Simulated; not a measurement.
# Cu2Hg4Ti2, PBE: a self-consistent calculation at fixed positions

Program: an electronic-structure code (development build), plane waves with its own PAW datasets. The cell is strained, with displaced atoms. It was generated, and needn't be a real material.

## Input

Lengths are in Å, energies in eV and positions fractional. Keys for the starting density, mixing and convergence are left out.

```yaml
crystal:
  lattice:
    - [-3.083554, 0.011889, 3.094686]
    - [3.070119, -0.008172, 3.081251]
    - [-0.020061, 6.238902, 0.003716]
  atoms:
    - { symbol: Cu, position: [0.975019, 0.960292, 0.521378] }
    - { symbol: Cu, position: [0.524505, 0.462999, 0.003163] }
    - { symbol: Hg, position: [0.992803, 0.452501, 0.720976] }
    - { symbol: Hg, position: [0.555243, 0.964932, 0.248917] }
    - { symbol: Hg, position: [0.996659, 0.013754, 0.025586] }
    - { symbol: Hg, position: [0.477396, 0.514722, 0.477567] }
    - { symbol: Ti, position: [0.022728, 0.429917, 0.243174] }
    - { symbol: Ti, position: [0.429788, 0.031158, 0.711474] }
kpoints:
  mp_grid: { grid: [4, 4, 3], shift: [0.5, 0.5, 0.5] }
magnetization:
  spin_polarized: false
scf:
  occupations: { method: fermi_dirac }
  lower_state_search: "off"
hamiltonian:
  pseudopotentials: { kind: paw }
  xc: pbe
basis:
  ecutwfc: 420
```

## Result

- Free energy: -73497.0325 eV per cell, -9187.1291 eV per atom (its zero depends on the PAW datasets)
- Energy extrapolated to zero smearing: -73496.9581 eV per cell
- Valence electrons: 142
- k-points at the start of the run: 24
- Spin: not polarised

Electrons near each atom are the smooth valence density's integral over a sphere (radii in Å: Cu 1.40, Hg 1.40, Ti 1.40). The spheres may overlap, only waves up to 11 Å⁻¹ are summed, and the values aren't ionic charges.

| Atom | Electrons |
|---|---|
| Cu 1 | 19.07 |
| Cu 2 | 18.74 |
| Hg 3 | 19.05 |
| Hg 4 | 19.22 |
| Hg 5 | 19.22 |
| Hg 6 | 19.22 |
| Ti 7 | 11.35 |
| Ti 8 | 11.16 |

Long-wave Fourier components of the smooth valence density, as its integral over the cell times exp(-iG·r), in electrons:

| h k l | d, Å | Re | Im |
|---|---|---|---|
| 0 0 1 | 6.239 | -5.05 | -3.89 |
| 1 0 0 | 4.369 | 1.90 | 4.00 |
| 0 1 0 | 4.350 | 0.96 | -6.60 |
| 1 0 1 | 3.588 | 2.61 | 16.9 |
| 0 1 -1 | 3.574 | -6.71 | 0.83 |
| 1 0 -1 | 3.569 | -9.35 | -10.9 |
| 0 1 1 | 3.562 | 2.49 | -18.6 |
| 0 0 2 | 3.119 | 14.6 | -14.0 |
| 1 1 0 | 3.088 | 14.7 | 0.05 |
| 1 -1 0 | 3.077 | 18.1 | 7.10 |
| 1 1 1 | 2.769 | 8.55 | -5.86 |
| 1 -1 1 | 2.767 | 14.2 | -7.47 |
| 1 1 -1 | 2.766 | 0.26 | -3.50 |
| 1 -1 -1 | 2.752 | -9.35 | -2.11 |

This state isn't known to be the ground state.
